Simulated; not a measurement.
# BeTe, HSE06: a self-consistent calculation at fixed positions

Program: an electronic-structure code (development build), plane waves with its own PAW datasets. The cell is strained, with displaced atoms. It was generated, and needn't be a real material.

## Input

Lengths are in Å, energies in eV and positions fractional. Keys for the starting density, mixing and convergence are left out.

```yaml
crystal:
  lattice:
    - [-0.01223, 2.723219, 2.730741]
    - [2.724572, -0.014652, 2.733163]
    - [2.721058, 2.722127, -0.011139]
  atoms:
    - { symbol: Be, position: [0.058465, 0.039252, 0.003682] }
    - { symbol: Te, position: [0.292546, 0.167923, 0.257897] }
kpoints:
  mp_grid: { grid: [3, 3, 3], shift: [0, 0, 0] }
magnetization:
  spin_polarized: false
scf:
  occupations: { method: fermi_dirac }
hamiltonian:
  pseudopotentials: { kind: paw }
  xc: hse06
basis:
  ecutwfc: 420
```

## Result

The hybrid ran on the mesh above. Its free energy and density were then corrected to a 6×6×6 mesh, by adding the change that a PBE run showed between the two meshes.

- Free energy: -7076.8628 eV per cell, -3538.4314 eV per atom (its zero depends on the PAW datasets)
- Valence electrons: 18
- k-points at the start of the run: 14
- Spin: not polarised

Electrons near each atom are the smooth valence density's integral over a sphere (radii in Å: Be 1.31, Te 1.40). The spheres may overlap, only waves up to 11 Å⁻¹ are summed, and the values aren't ionic charges.

| Atom | Electrons |
|---|---|
| Be 1 | 2.38 |
| Te 2 | 14.47 |

Long-wave Fourier components of the smooth valence density, as its integral over the cell times exp(-iG·r), in electrons:

| h k l | d, Å | Re | Im |
|---|---|---|---|
| 0 1 0 | 3.163 | 5.48 | -8.72 |
| 1 0 0 | 3.159 | -2.00 | -9.76 |
| 0 0 1 | 3.157 | 0.16 | -9.88 |
| 1 1 1 | 3.140 | -1.45 | 9.25 |
| 1 1 0 | 2.737 | -8.06 | -2.40 |
| 1 0 1 | 2.730 | -7.84 | 2.51 |
| 0 1 1 | 2.729 | -7.31 | -4.02 |
| 0 1 -1 | 1.938 | 4.92 | 3.04 |
| 1 0 -1 | 1.936 | 5.61 | -1.25 |
| 1 -1 0 | 1.936 | 4.15 | -4.04 |
| 1 2 1 | 1.930 | 4.25 | 3.65 |
| 2 1 1 | 1.928 | 5.54 | -0.36 |
| 1 1 2 | 1.924 | 5.45 | 0.84 |
| 1 1 -1 | 1.653 | 1.29 | -4.29 |

This state isn't known to be the ground state.
